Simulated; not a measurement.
# Li2Ta2O6, r2SCAN: a self-consistent calculation at fixed positions

Program: an electronic-structure code (development build), plane waves with its own PAW datasets. The cell is strained, with displaced atoms. It was generated, and needn't be a real material.

## Input

Lengths are in Å, energies in eV and positions fractional. Keys for the starting density, mixing and convergence are left out.

```yaml
crystal:
  lattice:
    - [5.149555, 0.106255, -0.005126]
    - [-2.482758, 4.478239, -0.049017]
    - [-0.065915, -3.073997, 4.746635]
  atoms:
    - { symbol: Li, position: [0.297193, 0.585466, 0.861351] }
    - { symbol: Li, position: [0.825777, 0.60703, 0.371438] }
    - { symbol: Ta, position: [0.034844, 0.029493, 0.017191] }
    - { symbol: Ta, position: [0.494559, 0.001865, 0.507434] }
    - { symbol: O, position: [0.118451, 0.478593, 0.225312] }
    - { symbol: O, position: [0.722196, 0.832947, 0.208113] }
    - { symbol: O, position: [0.374556, 0.10681, 0.252295] }
    - { symbol: O, position: [0.229099, 0.080417, 0.722615] }
    - { symbol: O, position: [0.844754, 0.518854, 0.731573] }
    - { symbol: O, position: [0.608086, 0.823852, 0.682825] }
kpoints:
  mp_grid: { grid: [4, 5, 4], shift: [0.5, 0.0, 0.0] }
magnetization:
  spin_polarized: false
scf:
  occupations: { method: fermi_dirac }
  lower_state_search: "off"
hamiltonian:
  pseudopotentials: { kind: paw }
  xc: r2scan
basis:
  ecutwfc: 500
```

## Result

- Free energy: -23722.9446 eV per cell, -2372.2945 eV per atom (its zero depends on the PAW datasets)
- Energy extrapolated to zero smearing: -23722.9446 eV per cell
- Valence electrons: 68
- k-points at the start of the run: 40
- Spin: not polarised

Electrons near each atom are the smooth valence density's integral over a sphere (radii in Å: Li 1.40, Ta 1.40, O 0.95). The spheres may overlap, only waves up to 11 Å⁻¹ are summed, and the values aren't ionic charges.

| Atom | Electrons |
|---|---|
| Li 1 | 2.90 |
| Li 2 | 3.31 |
| Ta 3 | 11.85 |
| Ta 4 | 11.90 |
| O 5 | 5.88 |
| O 6 | 5.73 |
| O 7 | 5.86 |
| O 8 | 5.85 |
| O 9 | 5.81 |
| O 10 | 5.80 |

Long-wave Fourier components of the smooth valence density, as the integral over the cell of the density times exp(-iG·r), in electrons:

| h k l | d, Å | Re | Im |
|---|---|---|---|
| 0 0 1 | 4.711 | -1.79 | -0.81 |
| 0 1 -1 | 4.340 | 0.43 | -1.42 |
| 1 0 0 | 4.320 | -1.08 | -1.87 |
| 1 -1 0 | 4.187 | 1.88 | -2.26 |
| 1 0 -1 | 3.851 | 18.0 | -2.35 |
| 0 1 0 | 3.774 | 15.4 | 4.14 |
| 1 -1 1 | 3.750 | 17.9 | 3.18 |
| 0 1 -2 | 2.817 | 8.14 | 3.75 |
| 1 0 1 | 2.775 | 10.6 | -4.76 |
| 1 -1 -1 | 2.741 | 8.31 | 3.10 |
| 1 1 -1 | 2.651 | 3.02 | -3.29 |
| 2 -1 0 | 2.573 | 4.21 | -0.61 |
| 1 -2 1 | 2.558 | 1.56 | -0.11 |
| 1 0 -2 | 2.415 | -2.38 | -0.83 |

This state isn't known to be the ground state.
